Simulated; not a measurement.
# I6Ti2, PBE: a self-consistent calculation at fixed positions

Program: an electronic-structure code (development build), plane waves with its own PAW datasets. The cell is disordered. It was generated, and needn't be a real material.

## Input

Lengths are in Å, energies in eV and positions fractional. Keys for the starting density, mixing and convergence are left out.

```yaml
crystal:
  lattice:
    - [6.944884, 0.736117, 0.49937]
    - [0.499025, 7.340029, -0.778542]
    - [0.184867, -1.79244, 6.281289]
  atoms:
    - { symbol: I, position: [0.546363, 0.684419, 0.251606] }
    - { symbol: I, position: [0.005238, 0.640387, 0.672418] }
    - { symbol: I, position: [0.284007, 0.142278, 0.54972] }
    - { symbol: I, position: [0.876035, 0.969859, 0.420834] }
    - { symbol: I, position: [0.309429, 0.912652, 0.95752] }
    - { symbol: I, position: [0.604287, 0.44354, 0.621988] }
    - { symbol: Ti, position: [0.133584, 0.484891, 0.097736] }
    - { symbol: Ti, position: [0.752074, 0.176135, 0.999909] }
kpoints:
  mp_grid: { grid: [3, 3, 3], shift: [0.0, 0.0, 0.0] }
magnetization:
  spin_polarized: false
scf:
  occupations: { method: methfessel_paxton, width: 0.0147 }
  lower_state_search: "off"
hamiltonian:
  pseudopotentials: { kind: paw }
  xc: pbe
basis:
  ecutwfc: 420
```

## Result

- Free energy: -50071.2170 eV per cell, -6258.9021 eV per atom (its zero depends on the PAW datasets)
- Energy extrapolated to zero smearing: -50071.2169 eV per cell
- Valence electrons: 126
- k-points at the start of the run: 14
- Spin: not polarised

Electrons near each atom are the smooth valence density's integral over a sphere (radii in Å: I 1.40, Ti 1.40). The spheres may overlap, only waves up to 11 Å⁻¹ are summed, and the values aren't ionic charges.

| Atom | Electrons |
|---|---|
| I 1 | 14.99 |
| I 2 | 14.99 |
| I 3 | 14.98 |
| I 4 | 15.00 |
| I 5 | 14.98 |
| I 6 | 14.98 |
| Ti 7 | 10.21 |
| Ti 8 | 10.20 |

Long-wave Fourier components of the smooth valence density, as its integral over the cell times exp(-iG·r), in electrons:

| h k l | d, Å | Re | Im |
|---|---|---|---|
| 1 0 0 | 6.839 | -2.23 | -2.56 |
| 0 1 0 | 6.725 | 1.61 | 8.85 |
| 0 0 1 | 6.007 | -11.9 | 4.05 |
| 0 1 -1 | 5.718 | -7.82 | 10.9 |
| 1 1 0 | 5.374 | 6.02 | -5.02 |
| 1 0 1 | 4.864 | 2.85 | -2.99 |
| 1 1 -1 | 4.475 | 9.87 | -6.77 |
| 1 -1 0 | 4.370 | 2.07 | -10.3 |
| 1 -1 1 | 4.303 | -1.71 | 4.50 |
| 1 0 -1 | 4.229 | -9.64 | -16.1 |
| 0 1 1 | 3.805 | 8.56 | -2.17 |
| 1 1 1 | 3.658 | -1.20 | -10.9 |
| 0 2 -1 | 3.588 | -5.46 | 8.84 |
| 2 0 0 | 3.419 | -3.49 | -1.83 |

This state isn't known to be the ground state.
